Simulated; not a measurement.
# I2CH2, PBE0: a self-consistent calculation at fixed positions

Program: an electronic-structure code (development build), plane waves with its own PAW datasets. The cell matches entry 2100678 of the Crystallography Open Database, at 1.037 times its volume per atom.

## Input

Lengths are in Å, energies in eV and positions fractional. Keys for the starting density, mixing and convergence are left out.

```yaml
crystal:
  lattice:
    - [-3.750228, 0.0, 2.426034]
    - [3.750228, 0.0, 2.426034]
    - [0.0, 6.647786, 2.426034]
  atoms:
    - { symbol: I, position: [0.10695, 0.10695, 0.27046] }
    - { symbol: I, position: [0.37741, 0.37741, 0.72954] }
    - { symbol: C, position: [0.99674, 0.99674, 0.0] }
    - { symbol: H, position: [0.76458, 0.98842, 0.0] }
    - { symbol: H, position: [0.98842, 0.76458, 0.0] }
kpoints:
  mp_grid: { grid: [3, 3, 2], shift: [0, 0, 0] }
magnetization:
  spin_polarized: false
scf:
  occupations: { method: fermi_dirac, width: 0.0145 }
hamiltonian:
  pseudopotentials: { kind: paw }
  xc: pbe0
basis:
  ecutwfc: 420
```

## Result

The hybrid ran on the mesh above. Its free energy and density were then corrected to a 5×5×3 mesh, by adding the change that a PBE run showed between the two meshes.

- Free energy: -15315.6191 eV per cell, -3063.1238 eV per atom (its zero depends on the PAW datasets)
- Valence electrons: 40
- k-points at the start of the run: 8
- Spin: not polarised

Electrons near each atom are the smooth valence density's integral over a sphere (radii in Å: I 1.40, C 1.06, H 0.66). The spheres may overlap, only waves up to 11 Å⁻¹ are summed, and the values aren't ionic charges.

| Atom | Electrons |
|---|---|
| I 1 | 15.11 |
| I 2 | 15.11 |
| C 3 | 4.28 |
| H 4 | 0.96 |
| H 5 | 0.96 |

Long-wave Fourier components of the smooth valence density, as its integral over the cell times exp(-iG·r), in electrons:

| h k l | d, Å | Re | Im |
|---|---|---|---|
| 0 0 1 | 6.648 | 1.43 | 0.00 |
| 1 0 0 | 3.895 | 4.43 | -15.2 |
| 1 0 1 | 3.895 | 4.43 | -15.2 |
| 0 1 0 | 3.895 | 4.43 | -15.2 |
| 0 1 1 | 3.895 | 4.43 | -15.2 |
| 1 -1 0 | 3.750 | 26.7 | 0.00 |
| 0 0 2 | 3.324 | -17.5 | 0.00 |
| 1 -1 -1 | 3.266 | 0.12 | 0.00 |
| 1 -1 1 | 3.266 | 0.12 | 0.00 |
| 1 0 2 | 2.999 | 2.12 | 17.5 |
| 1 0 -1 | 2.999 | 2.12 | 17.5 |
| 0 1 2 | 2.999 | 2.12 | 17.5 |
| 0 1 -1 | 2.999 | 2.12 | 17.5 |
| 1 -1 2 | 2.487 | -14.2 | 0.00 |

This state isn't known to be the ground state.
